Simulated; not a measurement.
# Cu4F2, a composed functional: a self-consistent calculation at fixed positions

Program: an electronic-structure code (development build), plane waves with its own PAW datasets. The cell is a known structure type with other elements put in, at an estimated volume. It was generated, and needn't be a real material.

## Input

Lengths are in Å, energies in eV and positions fractional. Keys for the starting density, mixing and convergence are left out.

```yaml
crystal:
  lattice:
    - [4.32761842, 0.0, 0.0]
    - [0.0, 4.32761842, 0.0]
    - [0.0, 0.0, 4.32761842]
  atoms:
    - { symbol: Cu, position: [0.25, 0.25, 0.25], spin: 1.0 }
    - { symbol: Cu, position: [0.75, 0.75, 0.25], spin: 1.0 }
    - { symbol: Cu, position: [0.25, 0.75, 0.75], spin: 1.0 }
    - { symbol: Cu, position: [0.75, 0.25, 0.75], spin: 1.0 }
    - { symbol: F, position: [0.0, 0.0, 0.0] }
    - { symbol: F, position: [0.5, 0.5, 0.5] }
kpoints:
  mp_grid: { grid: [3, 3, 3], shift: [0, 0, 0] }
magnetization:
  spin_polarized: true
scf:
  occupations: { method: fermi_dirac }
hamiltonian:
  pseudopotentials: { kind: paw }
  xc: { preset: r2scan0, exx: 0.187 }
basis:
  ecutwfc: 500
```

## Result

The hybrid ran on the mesh above. Its free energy and density were then corrected to a 4×4×4 mesh, by adding the change that an r2SCAN run showed between the two meshes.

- Free energy: -28131.6497 eV per cell, -4688.6083 eV per atom (its zero depends on the PAW datasets)
- Valence electrons: 90
- k-points at the start of the run: 4
- Spin: collinear, with every site's spin moment under 0.01 μB

Electrons near each atom are the smooth valence density's integral over a sphere (radii in Å: Cu 1.40, F 0.96). The spheres may overlap, only waves up to 11 Å⁻¹ are summed, and the values aren't ionic charges.

| Atom | Electrons |
|---|---|
| Cu 1 | 18.82 |
| Cu 2 | 18.82 |
| Cu 3 | 18.82 |
| Cu 4 | 18.82 |
| F 5 | 6.87 |
| F 6 | 6.87 |

Long-wave Fourier components of the smooth valence density, as its integral over the cell times exp(-iG·r), in electrons:

| h k l | d, Å | Re | Im |
|---|---|---|---|
| 0 1 1 | 3.060 | 10.8 | 0.00 |
| 0 1 -1 | 3.060 | 10.8 | 0.00 |
| 1 0 1 | 3.060 | 10.8 | 0.00 |
| 1 0 -1 | 3.060 | 10.8 | 0.00 |
| 1 1 0 | 3.060 | 10.8 | 0.00 |
| 1 -1 0 | 3.060 | 10.8 | 0.00 |
| 1 1 1 | 2.499 | 0.00 | 53.4 |
| 1 1 -1 | 2.499 | 0.00 | -53.4 |
| 1 -1 1 | 2.499 | 0.00 | -53.4 |
| 1 -1 -1 | 2.499 | 0.00 | 53.4 |
| 0 0 2 | 2.164 | -40.2 | 0.00 |
| 0 2 0 | 2.164 | -40.2 | 0.00 |
| 2 0 0 | 2.164 | -40.2 | 0.00 |
| 1 1 2 | 1.767 | 6.95 | 0.00 |

This state isn't known to be the ground state.
